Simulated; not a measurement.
# Re2S6Ag2, a composed functional: a self-consistent calculation at fixed positions

Program: an electronic-structure code (development build), plane waves with its own PAW datasets. The cell is a known structure type with other elements put in, at an estimated volume. It was generated, and needn't be a real material.

## Input

Lengths are in Å, energies in eV and positions fractional. Keys for the starting density, mixing and convergence are left out.

```yaml
crystal:
  lattice:
    - [3.314414, 0.0, 0.0]
    - [1.657207, -6.903172, 0.0]
    - [0.0, 0.0, -7.608374]
  atoms:
    - { symbol: Re, position: [0.2621, 0.4758, 0.75] }
    - { symbol: Re, position: [0.7379, 0.5242, 0.25] }
    - { symbol: S, position: [0.893, 0.214, 0.75] }
    - { symbol: S, position: [0.107, 0.786, 0.25] }
    - { symbol: Ag, position: [0.0, 0.0, 0.5] }
    - { symbol: Ag, position: [0.0, 0.0, 0.0] }
    - { symbol: S, position: [0.672, 0.656, 0.575] }
    - { symbol: S, position: [0.328, 0.344, 0.075] }
    - { symbol: S, position: [0.328, 0.344, 0.425] }
    - { symbol: S, position: [0.672, 0.656, 0.925] }
kpoints:
  mp_grid: { grid: [6, 3, 3], shift: [0.0, 0.5, 0.5] }
magnetization:
  spin_polarized: false
scf:
  occupations: { method: fermi_dirac }
  lower_state_search: "off"
hamiltonian:
  pseudopotentials: { kind: paw }
  xc: { exchange: r2scan, correlation: pbe }
basis:
  ecutwfc: 500
```

## Result

- Free energy: -42401.1359 eV per cell, -4240.1136 eV per atom (its zero depends on the PAW datasets)
- Energy extrapolated to zero smearing: -42401.0579 eV per cell
- Valence electrons: 104
- k-points at the start of the run: 20
- Spin: not polarised

Electrons near each atom are the smooth valence density's integral over a sphere (radii in Å: Re 1.40, S 1.32, Ag 1.40). The spheres may overlap, only waves up to 11 Å⁻¹ are summed, and the values aren't ionic charges.

| Atom | Electrons |
|---|---|
| Re 1 | 13.69 |
| Re 2 | 13.69 |
| S 3 | 5.60 |
| S 4 | 5.60 |
| Ag 5 | 18.07 |
| Ag 6 | 18.07 |
| S 7 | 5.44 |
| S 8 | 5.44 |
| S 9 | 5.44 |
| S 10 | 5.44 |

Long-wave Fourier components of the smooth valence density, as its integral over the cell times exp(-iG·r), in electrons:

| h k l | d, Å | Re | Im |
|---|---|---|---|
| 0 1 0 | 6.903 | -0.24 | 0.00 |
| 0 1 1 | 5.112 | 5.61 | 0.00 |
| 0 1 -1 | 5.112 | -5.61 | 0.00 |
| 0 0 2 | 3.804 | 10.1 | 0.00 |
| 0 2 0 | 3.452 | 34.7 | 0.00 |
| 0 1 2 | 3.332 | 39.7 | 0.00 |
| 0 1 -2 | 3.332 | 39.7 | 0.00 |
| 1 0 0 | 3.223 | 24.3 | 0.00 |
| 1 1 0 | 3.223 | 24.3 | 0.00 |
| 0 2 1 | 3.143 | 2.00 | 0.00 |
| 0 2 -1 | 3.143 | -2.00 | 0.00 |
| 1 0 1 | 2.968 | 8.91 | 0.00 |
| 1 0 -1 | 2.968 | -8.91 | 0.00 |
| 1 1 1 | 2.968 | -8.91 | 0.00 |

This state isn't known to be the ground state.
